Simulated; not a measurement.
# Se4Gd2Ag2, PBE +U: a self-consistent calculation at fixed positions

Program: an electronic-structure code (development build), plane waves with its own PAW datasets. The cell matches entry 1509364 of the Crystallography Open Database, at 0.987 times its volume per atom.

## Input

Lengths are in Å, energies in eV and positions fractional. Keys for the starting density, mixing and convergence are left out.

```yaml
crystal:
  lattice:
    - [-3.98779222, 3.98779222, 6.19825383]
    - [3.98779222, -3.98779222, 6.19825383]
    - [3.98779222, 3.98779222, -6.19825383]
  atoms:
    - { symbol: Se, position: [0.77, 0.77, 0.0] }
    - { symbol: Se, position: [0.52, 0.02, 0.5] }
    - { symbol: Gd, position: [0.0, 0.0, 0.0], spin: 7.0 }
    - { symbol: Gd, position: [0.75, 0.25, 0.5], spin: -7.0 }
    - { symbol: Ag, position: [0.54, 0.54, 0.0] }
    - { symbol: Ag, position: [0.29, 0.79, 0.5] }
    - { symbol: Se, position: [0.23, 0.23, 0.0] }
    - { symbol: Se, position: [0.98, 0.48, 0.5] }
kpoints:
  mp_grid: { grid: [3, 3, 3], shift: [0.0, 0.0, 0.0] }
magnetization:
  spin_polarized: true
scf:
  occupations: { method: gaussian, width: 0.2157 }
hamiltonian:
  pseudopotentials: { kind: paw }
  xc: pbe
  hubbard:
    projectors: all-electron-ortho-atomic
    sites: [{ species: Gd, l: f, u: 4.38, j: 0.62 }]
basis:
  ecutwfc: 420
```

## Result

- Free energy: -55722.4856 eV per cell, -6965.3107 eV per atom (its zero depends on the PAW datasets)
- Energy extrapolated to zero smearing: -55722.4840 eV per cell
- Valence electrons: 138
- k-points at the start of the run: 14 (the crystal's symmetry wasn't imposed)
- Spin: collinear
- Total spin moment of the cell: about 0.0 μB

Electrons near each atom are the smooth valence density's integral over a sphere (radii in Å: Se 1.40, Gd 1.40, Ag 1.40). The spheres may overlap, only waves up to 11 Å⁻¹ are summed, and the values aren't ionic charges. The spin moments are the program's own, from other spheres that don't overlap.

| Atom | Electrons | Spin moment, μB |
|---|---|---|
| Se 1 | 14.86 | 0.00 |
| Se 2 | 14.86 | 0.00 |
| Gd 3 | 15.42 | 6.98 |
| Gd 4 | 15.42 | -6.98 |
| Ag 5 | 17.70 | 0.00 |
| Ag 6 | 17.70 | 0.00 |
| Se 7 | 14.83 | -0.01 |
| Se 8 | 14.83 | 0.01 |

Long-wave Fourier components of the smooth valence density, as its integral over the cell times exp(-iG·r), in electrons:

| h k l | d, Å | Re | Im |
|---|---|---|---|
| 1 0 -1 | 6.707 | 6.60 | 1.91 |
| 0 1 0 | 6.707 | 6.60 | 1.91 |
| 0 1 -1 | 6.707 | -1.91 | 6.60 |
| 1 0 0 | 6.707 | -1.91 | 6.60 |
| 1 1 -2 | 4.171 | 1.64 | -14.7 |
| 2 0 -1 | 4.171 | 1.64 | -14.7 |
| 0 2 -1 | 4.171 | 1.64 | -14.7 |
| 1 1 0 | 4.171 | 1.64 | -14.7 |
| 1 -1 1 | 3.988 | 106 | 0.00 |
| 1 -1 -1 | 3.988 | 106 | 0.00 |
| 2 1 -2 | 3.669 | -17.6 | 1.98 |
| 1 2 -2 | 3.669 | 1.98 | 17.6 |
| 1 2 -1 | 3.669 | -17.6 | 1.98 |
| 2 1 -1 | 3.669 | 1.98 | 17.6 |

This state isn't known to be the ground state.
